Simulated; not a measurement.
# Th2TeN2, a composed functional: a self-consistent calculation at fixed positions

Program: an electronic-structure code (development build), plane waves with its own PAW datasets. The cell matches entry 2106252 of the Crystallography Open Database, at 1.042 times its volume per atom.

## Input

Lengths are in Å, energies in eV and positions fractional. Keys for the starting density, mixing and convergence are left out.

```yaml
crystal:
  lattice:
    - [0.0, 4.14981, 0.0]
    - [4.14981, 0.0, 0.0]
    - [2.074905, 2.074905, -6.595866]
  atoms:
    - { symbol: Th, position: [0.344, 0.344, 0.312] }
    - { symbol: Th, position: [0.656, 0.656, 0.688] }
    - { symbol: Te, position: [0.0, 0.0, 0.0] }
    - { symbol: "N", position: [0.25, 0.75, 0.5] }
    - { symbol: "N", position: [0.75, 0.25, 0.5] }
kpoints:
  mp_grid: { grid: [3, 3, 2], shift: [0, 0, 0] }
magnetization:
  spin_polarized: false
scf:
  occupations: { method: fermi_dirac }
hamiltonian:
  pseudopotentials: { kind: paw }
  xc:
    exchange: pbe
    correlation: pbe
    exx: { coeff: 0.419, omega: 0.271 }
basis:
  ecutwfc: 420
```

## Result

The hybrid ran on the mesh above. Its free energy and density were then corrected to a 5×5×3 mesh, by adding the change that a PBE run showed between the two meshes.

- Free energy: -34239.6461 eV per cell, -6847.9292 eV per atom (its zero depends on the PAW datasets)
- Valence electrons: 50
- k-points at the start of the run: 8
- Spin: not polarised

Electrons near each atom are the smooth valence density's integral over a sphere (radii in Å: Th 1.40, Te 1.40, N 1.02). The spheres may overlap, only waves up to 11 Å⁻¹ are summed, and the values aren't ionic charges.

| Atom | Electrons |
|---|---|
| Th 1 | 8.49 |
| Th 2 | 8.49 |
| Te 3 | 14.21 |
| N 4 | 4.95 |
| N 5 | 4.95 |

Long-wave Fourier components of the smooth valence density, as its integral over the cell times exp(-iG·r), in electrons:

| h k l | d, Å | Re | Im |
|---|---|---|---|
| 0 0 1 | 6.596 | -2.48 | 0.00 |
| 0 1 0 | 3.959 | 5.09 | 0.00 |
| 0 1 1 | 3.959 | 5.09 | 0.00 |
| 1 0 0 | 3.959 | 5.09 | 0.00 |
| 1 0 1 | 3.959 | 5.09 | 0.00 |
| 0 0 2 | 3.298 | 11.5 | 0.00 |
| 0 1 2 | 3.018 | 17.0 | 0.00 |
| 0 1 -1 | 3.018 | 17.0 | 0.00 |
| 1 0 2 | 3.018 | 17.0 | 0.00 |
| 1 0 -1 | 3.018 | 17.0 | 0.00 |
| 1 1 1 | 2.934 | 9.41 | 0.00 |
| 1 -1 0 | 2.934 | 9.41 | 0.00 |
| 1 1 0 | 2.681 | 12.6 | 0.00 |
| 1 1 2 | 2.681 | 12.6 | 0.00 |

This state isn't known to be the ground state.
